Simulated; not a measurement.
# C4Li4, a composed functional: a self-consistent calculation at fixed positions

Program: an electronic-structure code (development build), plane waves with its own PAW datasets. The cell is strained, with displaced atoms. It was generated, and needn't be a real material.

## Input

Lengths are in Å, energies in eV and positions fractional. Keys for the starting density, mixing and convergence are left out.

```yaml
crystal:
  lattice:
    - [1.834994, 2.453268, 2.741938]
    - [3.690586, -4.905127, -0.015095]
    - [1.834215, 2.4357, -2.725798]
  atoms:
    - { symbol: C, position: [0.562251, 0.44032, 0.5578] }
    - { symbol: C, position: [0.045561, 0.937038, 0.070388] }
    - { symbol: C, position: [0.93284, 0.080838, 0.957117] }
    - { symbol: C, position: [0.460604, 0.563342, 0.438005] }
    - { symbol: Li, position: [0.94428, 0.250705, 0.530138] }
    - { symbol: Li, position: [0.51099, 0.745598, 0.999559] }
    - { symbol: Li, position: [0.528636, 0.253393, 0.980988] }
    - { symbol: Li, position: [0.041938, 0.749658, 0.478454] }
kpoints:
  mp_grid: { grid: [5, 3, 5], shift: [0.0, 0.5, 0.0] }
magnetization:
  spin_polarized: false
scf:
  occupations: { method: fermi_dirac }
  lower_state_search: "off"
hamiltonian:
  pseudopotentials: { kind: paw }
  xc: { exchange: rpbe, correlation: lyp }
basis:
  ecutwfc: 420
```

## Result

- Free energy: -1831.9144 eV per cell, -228.9893 eV per atom (its zero depends on the PAW datasets)
- Energy extrapolated to zero smearing: -1831.9144 eV per cell
- Valence electrons: 28
- k-points at the start of the run: 38
- Spin: not polarised

Electrons near each atom are the smooth valence density's integral over a sphere (radii in Å: C 1.06, Li 1.40). The spheres may overlap, only waves up to 11 Å⁻¹ are summed, and the values aren't ionic charges.

| Atom | Electrons |
|---|---|
| C 1 | 4.56 |
| C 2 | 4.22 |
| C 3 | 4.24 |
| C 4 | 4.55 |
| Li 5 | 2.91 |
| Li 6 | 2.84 |
| Li 7 | 2.91 |
| Li 8 | 2.82 |

Long-wave Fourier components of the smooth valence density, as its integral over the cell times exp(-iG·r), in electrons:

| h k l | d, Å | Re | Im |
|---|---|---|---|
| 0 1 0 | 5.896 | -0.37 | -0.29 |
| 1 0 0 | 4.010 | -0.29 | 1.55 |
| 0 0 1 | 3.993 | 0.03 | -0.20 |
| 1 -1 0 | 3.659 | 6.83 | 0.19 |
| 0 1 -1 | 3.636 | 6.96 | 0.02 |
| 1 1 0 | 3.053 | 11.4 | -0.35 |
| 0 1 1 | 3.052 | 10.8 | -0.72 |
| 1 -1 1 | 2.979 | 0.28 | 0.18 |
| 0 2 0 | 2.948 | -1.28 | -0.41 |
| 1 0 1 | 2.936 | -0.25 | -0.10 |
| 1 0 -1 | 2.734 | 2.15 | 0.73 |
| 1 -2 0 | 2.629 | -0.51 | -0.32 |
| 0 2 -1 | 2.616 | -0.47 | 0.29 |
| 1 -1 -1 | 2.484 | 0.90 | 1.15 |

This state isn't known to be the ground state.
